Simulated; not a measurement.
# TiGe2Er2, PBE: a self-consistent calculation at fixed positions

Program: an electronic-structure code (development build), plane waves with its own PAW datasets. The cell is a crystal's, with a point defect. It was generated, and needn't be a real material.

## Input

Lengths are in Å, energies in eV and positions fractional. Keys for the starting density, mixing and convergence are left out.

```yaml
crystal:
  lattice:
    - [4.110984, -0.002281, 0.002756]
    - [-0.002281, 4.089298, 0.004467]
    - [0.005183, 0.008401, 7.741218]
  atoms:
    - { symbol: Ti, position: [0.224878, 0.718482, 0.000192] }
    - { symbol: Ge, position: [0.230599, 0.295813, 0.267003] }
    - { symbol: Ge, position: [0.694805, 0.842997, 0.773049] }
    - { symbol: Er, position: [0.228204, 0.194181, 0.650148] }
    - { symbol: Er, position: [0.764761, 0.80858, 0.342587] }
kpoints:
  mp_grid: { grid: [5, 5, 3], shift: [0.5, 0.5, 0.0] }
magnetization:
  spin_polarized: false
scf:
  occupations: { method: fermi_dirac }
  lower_state_search: "off"
hamiltonian:
  pseudopotentials: { kind: paw }
  xc: pbe
basis:
  ecutwfc: 420
```

## Result

- Free energy: -35262.7619 eV per cell, -7052.5524 eV per atom (its zero depends on the PAW datasets)
- Energy extrapolated to zero smearing: -35262.1714 eV per cell
- Valence electrons: 84
- k-points at the start of the run: 38
- Spin: not polarised

Electrons near each atom are the smooth valence density's integral over a sphere (radii in Å: Ti 1.40, Ge 1.40, Er 1.40). The spheres may overlap, only waves up to 11 Å⁻¹ are summed, and the values aren't ionic charges.

| Atom | Electrons |
|---|---|
| Ti 1 | 10.57 |
| Ge 2 | 13.02 |
| Ge 3 | 13.04 |
| Er 4 | 20.08 |
| Er 5 | 20.01 |

Long-wave Fourier components of the smooth valence density, as its integral over the cell times exp(-iG·r), in electrons:

| h k l | d, Å | Re | Im |
|---|---|---|---|
| 0 0 1 | 7.741 | -11.7 | -0.61 |
| 1 0 0 | 4.111 | 2.83 | -9.27 |
| 0 1 0 | 4.089 | 13.4 | 7.11 |
| 0 0 2 | 3.871 | -24.7 | 5.00 |
| 1 0 1 | 3.633 | 4.34 | -9.40 |
| 1 0 -1 | 3.629 | -7.35 | -0.54 |
| 0 1 1 | 3.619 | -1.17 | 19.7 |
| 0 1 -1 | 3.613 | -12.7 | 2.47 |
| 1 -1 0 | 2.901 | 34.8 | 12.5 |
| 1 1 0 | 2.898 | -37.2 | 5.89 |
| 1 0 2 | 2.820 | -24.6 | -8.53 |
| 1 0 -2 | 2.816 | 28.3 | -5.90 |
| 0 1 2 | 2.814 | -32.0 | 7.77 |
| 0 1 -2 | 2.808 | 17.6 | 5.75 |

This state isn't known to be the ground state.
